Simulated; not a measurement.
# Au2Lu2O4, PBE: a self-consistent calculation at fixed positions

Program: an electronic-structure code (development build), plane waves with its own PAW datasets. The cell is a known structure type with other elements put in, then strained and with its atoms displaced. It was generated, and needn't be a real material.

## Input

Lengths are in Å, energies in eV and positions fractional. Keys for the starting density, mixing and convergence are left out.

```yaml
crystal:
  lattice:
    - [1.613713, 2.797448, 0.005752]
    - [-1.706747, 2.851161, -0.00658]
    - [0.047012, -0.001822, 12.709549]
  atoms:
    - { symbol: Au, position: [0.337333, 0.343963, 0.258071] }
    - { symbol: Au, position: [0.688817, 0.703587, 0.74738] }
    - { symbol: Lu, position: [0.022074, 0.019624, 0.995455] }
    - { symbol: Lu, position: [0.016317, 0.974415, 0.494114] }
    - { symbol: O, position: [0.343772, 0.345547, 0.086117] }
    - { symbol: O, position: [0.677704, 0.702766, 0.578308] }
    - { symbol: O, position: [0.339828, 0.280833, 0.419891] }
    - { symbol: O, position: [0.621544, 0.689986, 0.906285] }
kpoints:
  mp_grid: { grid: [6, 6, 2], shift: [0.0, 0.0, 0.5] }
magnetization:
  spin_polarized: false
scf:
  occupations: { method: fermi_dirac }
  lower_state_search: "off"
hamiltonian:
  pseudopotentials: { kind: paw }
  xc: pbe
basis:
  ecutwfc: 420
```

## Result

- Free energy: -58039.5122 eV per cell, -7254.9390 eV per atom (its zero depends on the PAW datasets)
- Energy extrapolated to zero smearing: -58039.5121 eV per cell
- Valence electrons: 112
- k-points at the start of the run: 36
- Spin: not polarised

Electrons near each atom are the smooth valence density's integral over a sphere (radii in Å: Au 1.40, Lu 1.40, O 0.95). The spheres may overlap, only waves up to 11 Å⁻¹ are summed, and the values aren't ionic charges.

| Atom | Electrons |
|---|---|
| Au 1 | 17.76 |
| Au 2 | 17.81 |
| Lu 3 | 23.30 |
| Lu 4 | 23.55 |
| O 5 | 5.71 |
| O 6 | 5.77 |
| O 7 | 5.83 |
| O 8 | 5.77 |

Long-wave Fourier components of the smooth valence density, as its integral over the cell times exp(-iG·r), in electrons:

| h k l | d, Å | Re | Im |
|---|---|---|---|
| 0 0 1 | 12.709 | -1.65 | 0.01 |
| 0 0 2 | 6.355 | 22.2 | 4.35 |
| 0 0 3 | 4.236 | 0.86 | -0.78 |
| 0 0 4 | 3.177 | 50.3 | 2.29 |
| 0 1 0 | 2.903 | 17.7 | 2.41 |
| 0 1 -1 | 2.834 | 26.5 | -7.07 |
| 0 1 1 | 2.826 | -28.7 | -1.06 |
| 1 1 0 | 2.823 | 9.90 | -0.20 |
| 1 0 0 | 2.821 | 13.4 | -3.56 |
| 1 0 1 | 2.758 | -26.7 | 0.07 |
| 1 1 -1 | 2.756 | -20.9 | -1.39 |
| 1 1 1 | 2.756 | 26.2 | -9.56 |
| 1 0 -1 | 2.751 | 25.3 | -2.22 |
| 0 1 -2 | 2.647 | 36.1 | -3.44 |

This state isn't known to be the ground state.
